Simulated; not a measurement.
# PuO2, LDA +U: a self-consistent calculation at fixed positions

Program: an electronic-structure code (development build), plane waves with its own PAW datasets. The cell is a known structure type with other elements put in, at an estimated volume. It was generated, and needn't be a real material.

## Input

Lengths are in Å, energies in eV and positions fractional. Keys for the starting density, mixing and convergence are left out.

```yaml
crystal:
  lattice:
    - [0.0, 2.74575439, 2.74575439]
    - [2.74575439, 0.0, 2.74575439]
    - [2.74575439, 2.74575439, 0.0]
  atoms:
    - { symbol: Pu, position: [0.0, 0.0, 0.0], spin: 4.0 }
    - { symbol: O, position: [0.25, 0.25, 0.25] }
    - { symbol: O, position: [0.75, 0.75, 0.75] }
kpoints:
  mp_grid: { grid: [6, 6, 6], shift: [0.0, 0.0, 0.0] }
magnetization:
  spin_polarized: true
scf:
  occupations: { method: fermi_dirac, width: 0.0127 }
hamiltonian:
  pseudopotentials: { kind: paw }
  xc: lda
  hubbard:
    projectors: all-electron-ortho-atomic
    sites: [{ species: Pu, l: f, u_eff: 7.05 }]
basis:
  ecutwfc: 420
```

## Result

- Free energy: -15789.6351 eV per cell, -5263.2117 eV per atom (its zero depends on the PAW datasets)
- Energy extrapolated to zero smearing: -15789.6351 eV per cell
- Valence electrons: 28
- k-points at the start of the run: 112 (the crystal's symmetry wasn't imposed)
- Spin: collinear
- Total spin moment of the cell: about 4.0 μB

Electrons near each atom are the smooth valence density's integral over a sphere (radii in Å: Pu 1.40, O 0.95). The spheres may overlap, only waves up to 11 Å⁻¹ are summed, and the values aren't ionic charges. The spin moments are the program's own, from other spheres that don't overlap.

| Atom | Electrons | Spin moment, μB |
|---|---|---|
| Pu 1 | 13.04 | 3.72 |
| O 2 | 5.69 | -0.06 |
| O 3 | 5.69 | -0.06 |

Eigenvalues of the Hubbard occupation matrices (spin up; spin down):

- Pu 1 5f: 0.06 0.06 0.18 1.00 1.00 1.00 1.00; 0.02 0.02 0.02 0.03 0.03 0.03 0.09

Long-wave Fourier components of the smooth valence density, as the integral over the cell of the density times exp(-iG·r), in electrons:

| h k l | d, Å | Re | Im |
|---|---|---|---|
| 0 0 1 | 3.171 | 7.81 | 0.00 |
| 0 1 0 | 3.171 | 7.81 | 0.00 |
| 1 0 0 | 3.171 | 7.81 | 0.00 |
| 1 1 1 | 3.171 | 7.81 | 0.00 |
| 0 1 1 | 2.746 | -2.12 | 0.00 |
| 1 0 1 | 2.746 | -2.12 | 0.00 |
| 1 1 0 | 2.746 | -2.12 | 0.00 |
| 0 1 -1 | 1.942 | 8.94 | 0.00 |
| 1 0 -1 | 1.942 | 8.89 | 0.00 |
| 1 1 2 | 1.942 | 8.89 | 0.00 |
| 1 2 1 | 1.942 | 8.89 | 0.00 |
| 1 -1 0 | 1.942 | 8.89 | 0.00 |
| 2 1 1 | 1.942 | 8.94 | 0.00 |
| 0 1 2 | 1.656 | 1.80 | 0.00 |

This state isn't known to be the ground state. An open f shell has many self-consistent states, and a run often ends in a higher one.
